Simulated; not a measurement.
# Mn4Zn2Si2S8, r2SCAN: a self-consistent calculation at fixed positions

Program: an electronic-structure code (development build), plane waves with its own PAW datasets. The cell is a known structure type with other elements put in, then strained and with its atoms displaced. It was generated, and needn't be a real material.

## Input

Lengths are in Å, energies in eV and positions fractional. Keys for the starting density, mixing and convergence are left out.

```yaml
crystal:
  lattice:
    - [7.506307, 0.145913, 0.061251]
    - [0.125563, 6.446272, -0.039035]
    - [0.050562, -0.037445, 6.16568]
  atoms:
    - { symbol: Mn, position: [0.249397, 0.169915, 0.337075] }
    - { symbol: Mn, position: [0.258223, 0.819863, 0.836212] }
    - { symbol: Mn, position: [0.747658, 0.165471, 0.341267] }
    - { symbol: Mn, position: [0.75284, 0.829006, 0.819154] }
    - { symbol: Zn, position: [0.007637, 0.351637, 0.839031] }
    - { symbol: Zn, position: [0.500558, 0.655456, 0.347079] }
    - { symbol: Si, position: [0.000808, 0.66909, 0.337854] }
    - { symbol: Si, position: [0.494808, 0.335009, 0.835765] }
    - { symbol: S, position: [0.993782, 0.36252, 0.468237] }
    - { symbol: S, position: [0.487454, 0.641481, 0.968727] }
    - { symbol: S, position: [0.987087, 0.67985, 0.997962] }
    - { symbol: S, position: [0.504891, 0.323008, 0.506816] }
    - { symbol: S, position: [0.253291, 0.178259, 0.969495] }
    - { symbol: S, position: [0.231876, 0.828684, 0.45711] }
    - { symbol: S, position: [0.738092, 0.185319, 0.949731] }
    - { symbol: S, position: [0.770778, 0.824996, 0.459264] }
kpoints:
  mp_grid: { grid: [3, 3, 3], shift: [0.5, 0.0, 0.5] }
magnetization:
  spin_polarized: false
scf:
  occupations: { method: fermi_dirac }
  lower_state_search: "off"
hamiltonian:
  pseudopotentials: { kind: paw }
  xc: r2scan
basis:
  ecutwfc: 500
```

## Result

- Free energy: -30791.7133 eV per cell, -1924.4821 eV per atom (its zero depends on the PAW datasets)
- Energy extrapolated to zero smearing: -30791.4605 eV per cell
- Valence electrons: 140
- k-points at the start of the run: 14
- Spin: not polarised

Electrons near each atom are the smooth valence density's integral over a sphere (radii in Å: Mn 1.40, Zn 1.40, Si 1.40, S 1.32). The spheres may overlap, only waves up to 11 Å⁻¹ are summed, and the values aren't ionic charges.

| Atom | Electrons |
|---|---|
| Mn 1 | 14.52 |
| Mn 2 | 14.51 |
| Mn 3 | 14.49 |
| Mn 4 | 14.51 |
| Zn 5 | 11.47 |
| Zn 6 | 11.33 |
| Si 7 | 4.12 |
| Si 8 | 4.07 |
| S 9 | 5.58 |
| S 10 | 5.62 |
| S 11 | 5.63 |
| S 12 | 5.69 |
| S 13 | 5.54 |
| S 14 | 5.57 |
| S 15 | 5.51 |
| S 16 | 5.69 |

Long-wave Fourier components of the smooth valence density, as its integral over the cell times exp(-iG·r), in electrons:

| h k l | d, Å | Re | Im |
|---|---|---|---|
| 1 0 0 | 7.501 | 0.15 | -0.24 |
| 0 1 0 | 6.442 | 8.42 | 0.83 |
| 0 0 1 | 6.165 | -2.17 | 1.45 |
| 1 1 0 | 4.984 | -0.34 | -9.42 |
| 1 0 1 | 4.802 | 6.55 | 8.24 |
| 1 -1 0 | 4.796 | -0.14 | 11.3 |
| 1 0 -1 | 4.724 | 8.22 | -12.7 |
| 0 1 -1 | 4.482 | 17.3 | 11.8 |
| 0 1 1 | 4.426 | -20.3 | 9.27 |
| 1 1 1 | 3.878 | -4.63 | -7.40 |
| 1 1 -1 | 3.873 | -2.98 | 6.20 |
| 1 -1 1 | 3.822 | -6.37 | -6.95 |
| 2 0 0 | 3.751 | -24.8 | 1.23 |
| 1 -1 -1 | 3.749 | -3.38 | 7.04 |

This state isn't known to be the ground state.
